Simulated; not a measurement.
# Se4In3, PBE: a self-consistent calculation at fixed positions

Program: an electronic-structure code (development build), plane waves with its own PAW datasets. The cell is a known structure type with other elements put in, then strained and with its atoms displaced. It was generated, and needn't be a real material.

## Input

Lengths are in Å, energies in eV and positions fractional. Keys for the starting density, mixing and convergence are left out.

```yaml
crystal:
  lattice:
    - [-0.042179, 5.771265, 0.060355]
    - [5.717209, -0.042179, -0.010762]
    - [2.848531, 2.802764, -5.75408]
  atoms:
    - { symbol: Se, position: [0.378804, 0.443908, 0.708184] }
    - { symbol: Se, position: [0.568675, 0.061882, 0.29627] }
    - { symbol: Se, position: [0.939729, 0.859991, 0.725588] }
    - { symbol: Se, position: [0.135843, 0.615398, 0.298009] }
    - { symbol: In, position: [0.025175, 0.080409, 0.984504] }
    - { symbol: In, position: [0.721104, 0.149471, 0.540371] }
    - { symbol: In, position: [0.488783, 0.489478, 0.97862] }
kpoints:
  mp_grid: { grid: [4, 4, 3], shift: [0.0, 0.5, 0.0] }
magnetization:
  spin_polarized: false
scf:
  occupations: { method: fermi_dirac, width: 0.02 }
  lower_state_search: "off"
hamiltonian:
  pseudopotentials: { kind: paw }
  xc: pbe
basis:
  ecutwfc: 420
```

## Result

- Free energy: -38670.8589 eV per cell, -5524.4084 eV per atom (its zero depends on the PAW datasets)
- Energy extrapolated to zero smearing: -38670.8561 eV per cell
- Valence electrons: 103
- k-points at the start of the run: 24
- Spin: not polarised

Electrons near each atom are the smooth valence density's integral over a sphere (radii in Å: Se 1.40, In 1.40). The spheres may overlap, only waves up to 11 Å⁻¹ are summed, and the values aren't ionic charges.

| Atom | Electrons |
|---|---|
| Se 1 | 15.21 |
| Se 2 | 15.06 |
| Se 3 | 15.07 |
| Se 4 | 14.85 |
| In 5 | 11.50 |
| In 6 | 11.59 |
| In 7 | 11.56 |

Long-wave Fourier components of the smooth valence density, as its integral over the cell times exp(-iG·r), in electrons:

| h k l | d, Å | Re | Im |
|---|---|---|---|
| 0 0 1 | 5.778 | -3.14 | 5.71 |
| 1 0 0 | 5.206 | -2.58 | -1.21 |
| 0 1 1 | 5.131 | -5.19 | -4.24 |
| 1 0 1 | 5.119 | 0.70 | -3.57 |
| 0 1 0 | 5.117 | 3.09 | -4.19 |
| 1 -1 0 | 4.091 | 7.16 | 8.40 |
| 1 1 1 | 4.032 | 7.38 | -1.17 |
| 1 -1 -1 | 3.367 | 23.8 | -44.4 |
| 1 1 0 | 3.325 | 21.0 | 43.6 |
| 1 -1 1 | 3.312 | 27.0 | 40.8 |
| 1 1 2 | 3.288 | 18.5 | -41.9 |
| 1 0 -1 | 3.235 | 4.54 | -11.4 |
| 0 1 2 | 3.200 | 0.42 | -16.3 |
| 0 1 -1 | 3.189 | -4.62 | 4.75 |

This state isn't known to be the ground state.
